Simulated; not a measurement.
# Sn4O11Ba4, r2SCAN: a self-consistent calculation at fixed positions

Program: an electronic-structure code (development build), plane waves with its own PAW datasets. The cell is a crystal's, with a point defect. It was generated, and needn't be a real material.

## Input

Lengths are in Å, energies in eV and positions fractional. Keys for the starting density, mixing and convergence are left out.

```yaml
crystal:
  lattice:
    - [4.16573476, 4.16573476, 0.0]
    - [-4.16573476, 4.16573476, 0.0]
    - [0.0, 0.0, 8.33146953]
  atoms:
    - { symbol: Sn, position: [0.0, 0.0, 0.0] }
    - { symbol: Sn, position: [0.0, 0.0, 0.5] }
    - { symbol: Sn, position: [0.5, 0.5, 0.997180572], spin: 0.5 }
    - { symbol: Sn, position: [0.5, 0.5, 0.502819428], spin: 0.5 }
    - { symbol: O, position: [0.25, 0.75, 0.0] }
    - { symbol: O, position: [0.25, 0.75, 0.5] }
    - { symbol: O, position: [0.75, 0.25, 0.0] }
    - { symbol: O, position: [0.75, 0.25, 0.5] }
    - { symbol: O, position: [0.25, 0.25, 0.0] }
    - { symbol: O, position: [0.25, 0.25, 0.5] }
    - { symbol: O, position: [0.75, 0.75, 0.0] }
    - { symbol: O, position: [0.75, 0.75, 0.5] }
    - { symbol: O, position: [0.0, 0.0, 0.25] }
    - { symbol: O, position: [0.0, 0.0, 0.75] }
    - { symbol: O, position: [0.5, 0.5, 0.25] }
    - { symbol: Ba, position: [0.5, 0.0, 0.25] }
    - { symbol: Ba, position: [0.5, 0.0, 0.75] }
    - { symbol: Ba, position: [0.0, 0.5, 0.25] }
    - { symbol: Ba, position: [0.0, 0.5, 0.75] }
kpoints:
  mp_grid: { grid: [3, 3, 2], shift: [0.0, 0.0, 0.0] }
magnetization:
  spin_polarized: true
scf:
  occupations: { method: fermi_dirac, width: 0.0714 }
hamiltonian:
  pseudopotentials: { kind: paw }
  xc: r2scan
basis:
  ecutwfc: 500
total_charge: 1
```

## Result

- Free energy: -54293.6204 eV per cell, -2857.5590 eV per atom (its zero depends on the PAW datasets)
- Energy extrapolated to zero smearing: -54293.6071 eV per cell
- Valence electrons: 161
- k-points at the start of the run: 6
- Spin: collinear, with every site's spin moment under 0.01 μB

Electrons near each atom are the smooth valence density's integral over a sphere (radii in Å: Sn 1.40, O 0.95, Ba 1.40). The spheres may overlap, only waves up to 11 Å⁻¹ are summed, and the values aren't ionic charges.

| Atom | Electrons |
|---|---|
| Sn 1 | 12.54 |
| Sn 2 | 12.54 |
| Sn 3 | 12.44 |
| Sn 4 | 12.44 |
| O 5 | 5.71 |
| O 6 | 5.71 |
| O 7 | 5.71 |
| O 8 | 5.71 |
| O 9 | 5.71 |
| O 10 | 5.71 |
| O 11 | 5.71 |
| O 12 | 5.71 |
| O 13 | 5.72 |
| O 14 | 5.73 |
| O 15 | 5.72 |
| Ba 16 | 7.34 |
| Ba 17 | 7.34 |
| Ba 18 | 7.34 |
| Ba 19 | 7.34 |

Long-wave Fourier components of the smooth valence density, as its integral over the cell times exp(-iG·r), in electrons:

| h k l | d, Å | Re | Im |
|---|---|---|---|
| 0 0 1 | 8.332 | 0.00 | -5.52 |
| 0 1 0 | 5.891 | 5.70 | 0.00 |
| 1 0 0 | 5.891 | 5.70 | 0.00 |
| 0 1 1 | 4.810 | 0.00 | 5.20 |
| 0 1 -1 | 4.810 | 0.00 | -5.20 |
| 1 0 1 | 4.810 | 0.00 | 5.20 |
| 1 0 -1 | 4.810 | 0.00 | -5.20 |
| 0 0 2 | 4.166 | 44.6 | 0.00 |
| 1 1 0 | 4.166 | 34.0 | 0.00 |
| 1 -1 0 | 4.166 | 34.0 | 0.00 |
| 1 1 1 | 3.726 | 0.00 | -4.72 |
| 1 1 -1 | 3.726 | 0.00 | 4.72 |
| 1 -1 1 | 3.726 | 0.00 | -4.72 |
| 1 -1 -1 | 3.726 | 0.00 | 4.72 |

This state isn't known to be the ground state.
